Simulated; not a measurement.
# CoF3, PBE: a self-consistent calculation at fixed positions

Program: an electronic-structure code (development build), plane waves with its own PAW datasets. The cell is a known structure type with other elements put in, at an estimated volume. It was generated, and needn't be a real material.

## Input

Lengths are in Å, energies in eV and positions fractional. Keys for the starting density, mixing and convergence are left out.

```yaml
crystal:
  lattice:
    - [3.76574216, 0.0, 0.0]
    - [0.0, 3.76574216, 0.0]
    - [0.0, 0.0, 3.76574216]
  atoms:
    - { symbol: Co, position: [0.0, 0.0, 0.0], spin: 4.0 }
    - { symbol: F, position: [0.5, 0.0, 0.0] }
    - { symbol: F, position: [0.0, 0.5, 0.0] }
    - { symbol: F, position: [0.0, 0.0, 0.5] }
kpoints:
  mp_grid: { grid: [5, 5, 5], shift: [0.5, 0.5, 0.5] }
magnetization:
  spin_polarized: true
scf:
  occupations: { method: fermi_dirac, width: 0.0225 }
  lower_state_search: "off"
hamiltonian:
  pseudopotentials: { kind: paw }
  xc: pbe
basis:
  ecutwfc: 420
```

## Result

- Free energy: -7549.7405 eV per cell, -1887.4351 eV per atom (its zero depends on the PAW datasets)
- Energy extrapolated to zero smearing: -7549.7398 eV per cell
- Valence electrons: 38
- k-points at the start of the run: 10
- Spin: collinear
- Total spin moment of the cell: about 3.1 μB

Electrons near each atom are the smooth valence density's integral over a sphere (radii in Å: Co 1.39, F 0.96). The spheres may overlap, only waves up to 11 Å⁻¹ are summed, and the values aren't ionic charges. The spin moments are the program's own, from other spheres that don't overlap.

| Atom | Electrons | Spin moment, μB |
|---|---|---|
| Co 1 | 17.44 | 2.48 |
| F 2 | 6.71 | 0.14 |
| F 3 | 6.71 | 0.14 |
| F 4 | 6.71 | 0.14 |

Long-wave Fourier components of the smooth valence density, as the integral over the cell of the density times exp(-iG·r), in electrons:

| h k l | d, Å | Re | Im |
|---|---|---|---|
| 0 0 1 | 3.766 | 19.4 | 0.00 |
| 0 1 0 | 3.766 | 19.4 | 0.00 |
| 1 0 0 | 3.766 | 19.4 | 0.00 |
| 0 1 1 | 2.663 | 6.44 | 0.00 |
| 0 1 -1 | 2.663 | 6.44 | 0.00 |
| 1 0 1 | 2.663 | 6.44 | 0.00 |
| 1 0 -1 | 2.663 | 6.44 | 0.00 |
| 1 1 0 | 2.663 | 6.44 | 0.00 |
| 1 -1 0 | 2.663 | 6.44 | 0.00 |
| 1 1 1 | 2.174 | -2.80 | 0.00 |
| 1 1 -1 | 2.174 | -2.80 | 0.00 |
| 1 -1 1 | 2.174 | -2.80 | 0.00 |
| 1 -1 -1 | 2.174 | -2.80 | 0.00 |
| 0 0 2 | 1.883 | 20.2 | 0.00 |

This state isn't known to be the ground state.
